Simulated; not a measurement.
# Ge4Ru2Tb4, a composed functional: a self-consistent calculation at fixed positions

Program: an electronic-structure code (development build), plane waves with its own PAW datasets. The cell is strained, with displaced atoms. It was generated, and needn't be a real material.

## Input

Lengths are in Å, energies in eV and positions fractional. Keys for the starting density, mixing and convergence are left out.

```yaml
crystal:
  lattice:
    - [-0.006897, 4.14039, -0.002036]
    - [5.342552, -2.078897, 0.035016]
    - [-0.595915, 2.075337, -8.881175]
  atoms:
    - { symbol: Ge, position: [0.147635, 0.213962, 0.928034] }
    - { symbol: Ge, position: [0.857946, 0.768005, 0.050677] }
    - { symbol: Ru, position: [0.777632, 0.417695, 0.87068] }
    - { symbol: Ru, position: [0.234341, 0.565432, 0.13701] }
    - { symbol: Tb, position: [0.288956, 0.266875, 0.620672] }
    - { symbol: Tb, position: [0.70568, 0.741982, 0.38403] }
    - { symbol: Tb, position: [0.508941, 0.834577, 0.82202] }
    - { symbol: Tb, position: [0.464569, 0.141849, 0.177784] }
    - { symbol: Ge, position: [0.006691, 0.638777, 0.622954] }
    - { symbol: Ge, position: [0.002463, 0.368074, 0.363475] }
kpoints:
  mp_grid: { grid: [5, 4, 2], shift: [0.5, 0.5, 0.0] }
magnetization:
  spin_polarized: false
scf:
  occupations: { method: fermi_dirac }
  lower_state_search: "off"
hamiltonian:
  pseudopotentials: { kind: paw }
  xc: { exchange: pbe, correlation: lyp }
basis:
  ecutwfc: 420
```

## Result

- Free energy: -68658.1281 eV per cell, -6865.8128 eV per atom (its zero depends on the PAW datasets)
- Energy extrapolated to zero smearing: -68657.0778 eV per cell
- Valence electrons: 164
- k-points at the start of the run: 20
- Spin: not polarised

Electrons near each atom are the smooth valence density's integral over a sphere (radii in Å: Ge 1.40, Ru 1.40, Tb 1.40). The spheres may overlap, only waves up to 11 Å⁻¹ are summed, and the values aren't ionic charges.

| Atom | Electrons |
|---|---|
| Ge 1 | 13.45 |
| Ge 2 | 13.47 |
| Ru 3 | 15.45 |
| Ru 4 | 15.42 |
| Tb 5 | 17.02 |
| Tb 6 | 16.96 |
| Tb 7 | 17.02 |
| Tb 8 | 17.03 |
| Ge 9 | 13.27 |
| Ge 10 | 13.36 |

Long-wave Fourier components of the smooth valence density, as its integral over the cell times exp(-iG·r), in electrons:

| h k l | d, Å | Re | Im |
|---|---|---|---|
| 0 0 1 | 8.876 | 16.0 | 0.78 |
| 0 1 0 | 5.325 | -20.9 | 0.71 |
| 0 1 -1 | 4.721 | 5.81 | -0.91 |
| 0 0 2 | 4.438 | -3.34 | 2.14 |
| 0 1 1 | 4.426 | 10.5 | -0.73 |
| 1 -1 1 | 3.796 | -2.33 | -0.71 |
| 1 0 0 | 3.787 | 4.53 | -3.38 |
| 1 -1 0 | 3.754 | 6.01 | 0.93 |
| 1 0 1 | 3.747 | -3.02 | 0.44 |
| 0 1 -2 | 3.538 | -1.36 | 2.35 |
| 0 1 2 | 3.293 | -5.87 | 3.80 |
| 1 -1 2 | 3.276 | -2.92 | -3.48 |
| 1 0 -1 | 3.268 | -10.5 | -0.70 |
| 1 -1 -1 | 3.195 | -8.06 | -2.50 |

This state isn't known to be the ground state.
